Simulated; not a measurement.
# Se2Cu2La2O2, a composed functional: a self-consistent calculation at fixed positions

Program: an electronic-structure code (development build), plane waves with its own PAW datasets. The cell is a crystal's, with a point defect. It was generated, and needn't be a real material. It carries a charge of +1 e.

## Input

Lengths are in Å, energies in eV and positions fractional. Keys for the starting density, mixing and convergence are left out.

```yaml
crystal:
  lattice:
    - [3.982954, -0.013574, 0.031734]
    - [-0.013574, 3.994098, 0.018234]
    - [0.068642, 0.039441, 8.640116]
  atoms:
    - { symbol: Se, position: [0.264362, 0.743806, 0.490016] }
    - { symbol: Cu, position: [0.75096, 0.249657, 0.495944] }
    - { symbol: La, position: [0.241983, 0.23445, 0.129668] }
    - { symbol: La, position: [0.798956, 0.758024, 0.860237] }
    - { symbol: Se, position: [0.285543, 0.253058, 0.673708] }
    - { symbol: Cu, position: [0.706996, 0.770138, 0.331702] }
    - { symbol: O, position: [0.277515, 0.771145, 0.991706] }
    - { symbol: O, position: [0.758553, 0.265395, 0.997893] }
kpoints:
  mp_grid: { grid: [5, 5, 2], shift: [0.0, 0.0, 0.0] }
magnetization:
  spin_polarized: false
scf:
  occupations: { method: fermi_dirac }
  lower_state_search: "off"
hamiltonian:
  pseudopotentials: { kind: paw }
  xc:
    exchange: { pbe: { weight: 1.0, kappa: 0.688, mu: 0.216 } }
    correlation: lyp
total_charge: 1
basis:
  ecutwfc: 420
```

## Result

- Free energy: -37805.9000 eV per cell, -4725.7375 eV per atom (its zero depends on the PAW datasets)
- Energy extrapolated to zero smearing: -37805.8448 eV per cell
- Valence electrons: 103
- k-points at the start of the run: 26
- Spin: not polarised

Electrons near each atom are the smooth valence density's integral over a sphere (radii in Å: Se 1.40, Cu 1.40, La 1.40, O 0.95). The spheres may overlap, only waves up to 11 Å⁻¹ are summed, and the values aren't ionic charges.

| Atom | Electrons |
|---|---|
| Se 1 | 15.06 |
| Cu 2 | 18.50 |
| La 3 | 8.35 |
| La 4 | 8.35 |
| Se 5 | 15.18 |
| Cu 6 | 18.62 |
| O 7 | 5.76 |
| O 8 | 5.76 |

Long-wave Fourier components of the smooth valence density, as the integral over the cell of the density times exp(-iG·r), in electrons:

| h k l | d, Å | Re | Im |
|---|---|---|---|
| 0 0 1 | 8.639 | -25.0 | -3.14 |
| 0 0 2 | 4.319 | 22.4 | 6.65 |
| 0 1 0 | 3.994 | 2.43 | -0.28 |
| 1 0 0 | 3.982 | -6.69 | 6.67 |
| 1 0 1 | 3.639 | 20.6 | -3.71 |
| 0 1 1 | 3.638 | 16.7 | -0.73 |
| 0 1 -1 | 3.613 | -16.2 | 3.39 |
| 1 0 -1 | 3.595 | -10.8 | -8.42 |
| 1 0 2 | 2.951 | -25.6 | 1.78 |
| 0 1 2 | 2.946 | -31.0 | -3.96 |
| 0 1 -2 | 2.919 | 28.5 | -7.02 |
| 1 0 -2 | 2.905 | 28.7 | 2.95 |
| 0 0 3 | 2.880 | 2.91 | -3.88 |
| 1 -1 0 | 2.830 | -2.84 | 3.73 |

This state isn't known to be the ground state.
